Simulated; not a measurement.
# S6O2N4, r2SCAN: a self-consistent calculation at fixed positions

Program: an electronic-structure code (development build), plane waves with its own PAW datasets. The cell matches entry 7005890 of the Crystallography Open Database, at 1.039 times its volume per atom.

## Input

Lengths are in Å, energies in eV and positions fractional. Keys for the starting density, mixing and convergence are left out.

```yaml
crystal:
  lattice:
    - [3.85695881, 4.6737206, 0.0]
    - [3.85695881, -4.6737206, 0.0]
    - [3.12088073, 0.0, -6.42148955]
  atoms:
    - { symbol: S, position: [0.43921, 0.26627, 0.79148] }
    - { symbol: S, position: [0.26627, 0.43921, 0.29148] }
    - { symbol: O, position: [0.21939, 0.17341, 0.9832] }
    - { symbol: O, position: [0.17341, 0.21939, 0.4832] }
    - { symbol: S, position: [0.44613, 0.96119, 0.67191] }
    - { symbol: S, position: [0.96119, 0.44613, 0.17191] }
    - { symbol: "N", position: [0.60669, 0.83671, 0.8006] }
    - { symbol: "N", position: [0.83671, 0.60669, 0.3006] }
    - { symbol: S, position: [0.74182, 0.99412, 0.90207] }
    - { symbol: S, position: [0.99412, 0.74182, 0.40207] }
    - { symbol: "N", position: [0.67724, 0.24376, 0.8605] }
    - { symbol: "N", position: [0.24376, 0.67724, 0.3605] }
kpoints:
  mp_grid: { grid: [3, 3, 3], shift: [0.0, 0.0, 0.0] }
magnetization:
  spin_polarized: false
scf:
  occupations: { method: fermi_dirac, width: 0.0303 }
  lower_state_search: "off"
hamiltonian:
  pseudopotentials: { kind: paw }
  xc: r2scan
basis:
  ecutwfc: 500
```

## Result

- Free energy: -8104.4052 eV per cell, -675.3671 eV per atom (its zero depends on the PAW datasets)
- Energy extrapolated to zero smearing: -8104.4052 eV per cell
- Valence electrons: 68
- k-points at the start of the run: 10
- Spin: not polarised

Electrons near each atom are the smooth valence density's integral over a sphere (radii in Å: S 1.32, O 0.95, N 1.02). The spheres may overlap, only waves up to 11 Å⁻¹ are summed, and the values aren't ionic charges.

| Atom | Electrons |
|---|---|
| S 1 | 6.81 |
| S 2 | 6.81 |
| O 3 | 5.85 |
| O 4 | 5.85 |
| S 5 | 5.66 |
| S 6 | 5.66 |
| N 7 | 5.17 |
| N 8 | 5.17 |
| S 9 | 6.36 |
| S 10 | 6.36 |
| N 11 | 5.21 |
| N 12 | 5.21 |

Long-wave Fourier components of the smooth valence density, as its integral over the cell times exp(-iG·r), in electrons:

| h k l | d, Å | Re | Im |
|---|---|---|---|
| 0 1 0 | 5.571 | 0.38 | -6.12 |
| 1 0 0 | 5.571 | 0.38 | -6.12 |
| 0 1 1 | 5.210 | 13.3 | 10.8 |
| 1 0 1 | 5.210 | -13.3 | -10.8 |
| 1 -1 0 | 4.674 | -1.01 | 0.00 |
| 1 -1 1 | 3.779 | -2.11 | 1.72 |
| 1 -1 -1 | 3.779 | 2.11 | 1.72 |
| 0 1 -1 | 3.625 | -2.28 | -23.7 |
| 1 0 -1 | 3.625 | 2.28 | 23.7 |
| 1 1 0 | 3.469 | -14.9 | 3.17 |
| 0 1 2 | 3.334 | 5.34 | -8.60 |
| 1 0 2 | 3.334 | 5.34 | -8.60 |
| 0 0 2 | 3.211 | -3.79 | 16.0 |
| 1 1 2 | 3.137 | -9.43 | -1.87 |

This state isn't known to be the ground state.
